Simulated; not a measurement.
# SbNaF6, LDA: a self-consistent calculation at fixed positions

Program: an electronic-structure code (development build), plane waves with its own PAW datasets. The cell is strained, with displaced atoms. It was generated, and needn't be a real material.

## Input

Lengths are in Å, energies in eV and positions fractional. Keys for the starting density, mixing and convergence are left out.

```yaml
crystal:
  lattice:
    - [0.073617, 4.257005, 4.252936]
    - [4.285493, 0.036549, 4.290004]
    - [4.264718, 4.273298, 0.057324]
  atoms:
    - { symbol: Sb, position: [0.009301, 0.997912, 0.990974] }
    - { symbol: Na, position: [0.507086, 0.497648, 0.498172] }
    - { symbol: F, position: [0.803702, 0.213963, 0.219496] }
    - { symbol: F, position: [0.219215, 0.787106, 0.233568] }
    - { symbol: F, position: [0.215436, 0.783808, 0.773333] }
    - { symbol: F, position: [0.768023, 0.216761, 0.797783] }
    - { symbol: F, position: [0.20909, 0.230762, 0.791443] }
    - { symbol: F, position: [0.753625, 0.784046, 0.240097] }
kpoints:
  mp_grid: { grid: [4, 4, 4], shift: [0.5, 0.0, 0.5] }
magnetization:
  spin_polarized: false
scf:
  occupations: { method: fermi_dirac }
  lower_state_search: "off"
hamiltonian:
  pseudopotentials: { kind: paw }
  xc: lda
basis:
  ecutwfc: 420
```

## Result

- Free energy: -12567.3917 eV per cell, -1570.9240 eV per atom (its zero depends on the PAW datasets)
- Energy extrapolated to zero smearing: -12567.3917 eV per cell
- Valence electrons: 66
- k-points at the start of the run: 32
- Spin: not polarised

Electrons near each atom are the smooth valence density's integral over a sphere (radii in Å: Sb 1.40, Na 1.40, F 0.96). The spheres may overlap, only waves up to 11 Å⁻¹ are summed, and the values aren't ionic charges.

| Atom | Electrons |
|---|---|
| Sb 1 | 14.51 |
| Na 2 | 8.27 |
| F 3 | 6.73 |
| F 4 | 6.70 |
| F 5 | 6.74 |
| F 6 | 6.74 |
| F 7 | 6.75 |
| F 8 | 6.68 |

Long-wave Fourier components of the smooth valence density, as its integral over the cell times exp(-iG·r), in electrons:

| h k l | d, Å | Re | Im |
|---|---|---|---|
| 1 1 1 | 4.963 | 8.82 | 0.01 |
| 0 1 0 | 4.907 | 11.6 | -0.08 |
| 0 0 1 | 4.875 | 10.5 | 0.04 |
| 1 0 0 | 4.850 | 11.0 | -0.17 |
| 1 0 1 | 4.247 | 31.3 | 0.18 |
| 1 1 0 | 4.242 | 31.0 | -1.86 |
| 0 1 1 | 4.237 | 31.3 | -2.63 |
| 1 2 1 | 3.032 | 5.44 | 0.31 |
| 1 1 2 | 3.018 | 5.43 | 0.99 |
| 2 1 1 | 3.008 | 5.06 | -2.42 |
| 0 1 -1 | 2.994 | 5.92 | -1.94 |
| 1 -1 0 | 2.981 | 6.29 | 0.88 |
| 1 0 -1 | 2.965 | 5.98 | -1.29 |
| 1 2 2 | 2.582 | -0.74 | 0.10 |

This state isn't known to be the ground state.
